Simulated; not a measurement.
# ScYbAs2, a composed functional: a self-consistent calculation at fixed positions

Program: an electronic-structure code (development build), plane waves with its own PAW datasets. The cell is a known structure type with other elements put in, at an estimated volume. It was generated, and needn't be a real material.

## Input

Lengths are in Å, energies in eV and positions fractional. Keys for the starting density, mixing and convergence are left out.

```yaml
crystal:
  lattice:
    - [3.881419, 0.0, 0.0]
    - [-1.94071, 3.36141, 0.0]
    - [-1.94071, 1.120466, 6.988546]
  atoms:
    - { symbol: Sc, position: [0.0, 0.0, 0.0] }
    - { symbol: Yb, position: [0.5, 0.5, 0.5] }
    - { symbol: As, position: [0.1091, 0.8909, 0.3273] }
    - { symbol: As, position: [0.8909, 0.1091, 0.6727] }
kpoints:
  mp_grid: { grid: [3, 3, 2], shift: [0, 0, 0] }
magnetization:
  spin_polarized: false
scf:
  occupations: { method: fermi_dirac, width: 0.0165 }
hamiltonian:
  pseudopotentials: { kind: paw }
  xc:
    exchange: pbe
    correlation: pbe
    exx: { coeff: 0.369, omega: 0.263 }
basis:
  ecutwfc: 420
```

## Result

The hybrid ran on the mesh above. Its free energy and density were then corrected to a 5×5×3 mesh, by adding the change that a PBE run showed between the two meshes.

- Free energy: -25643.4119 eV per cell, -6410.8530 eV per atom (its zero depends on the PAW datasets)
- Valence electrons: 65
- Spin: not polarised

Electrons near each atom are the smooth valence density's integral over a sphere (radii in Å: Sc 1.40, Yb 1.40, As 1.40). The spheres may overlap, only waves up to 11 Å⁻¹ are summed, and the values aren't ionic charges.

| Atom | Electrons |
|---|---|
| Sc 1 | 9.69 |
| Yb 2 | 22.70 |
| As 3 | 14.51 |
| As 4 | 14.51 |

Long-wave Fourier components of the smooth valence density, as its integral over the cell times exp(-iG·r), in electrons:

| h k l | d, Å | Re | Im |
|---|---|---|---|
| 0 0 1 | 6.989 | -25.4 | 0.00 |
| 0 0 2 | 3.494 | 12.0 | 0.00 |
| 0 1 0 | 3.319 | 6.09 | 0.00 |
| 1 0 0 | 3.319 | 6.07 | 0.00 |
| 1 -1 -1 | 3.319 | 6.06 | 0.00 |
| 0 1 1 | 3.201 | 28.0 | 0.00 |
| 1 0 -1 | 3.201 | 28.0 | 0.00 |
| 1 -1 0 | 3.201 | 28.0 | 0.00 |
| 0 1 -1 | 2.829 | 4.08 | 0.00 |
| 1 0 1 | 2.829 | 4.04 | 0.00 |
| 1 -1 -2 | 2.829 | 4.09 | 0.00 |
| 0 1 2 | 2.623 | -27.1 | 0.00 |
| 1 0 -2 | 2.623 | -27.1 | 0.00 |
| 1 -1 1 | 2.623 | -27.1 | 0.00 |

This state isn't known to be the ground state.
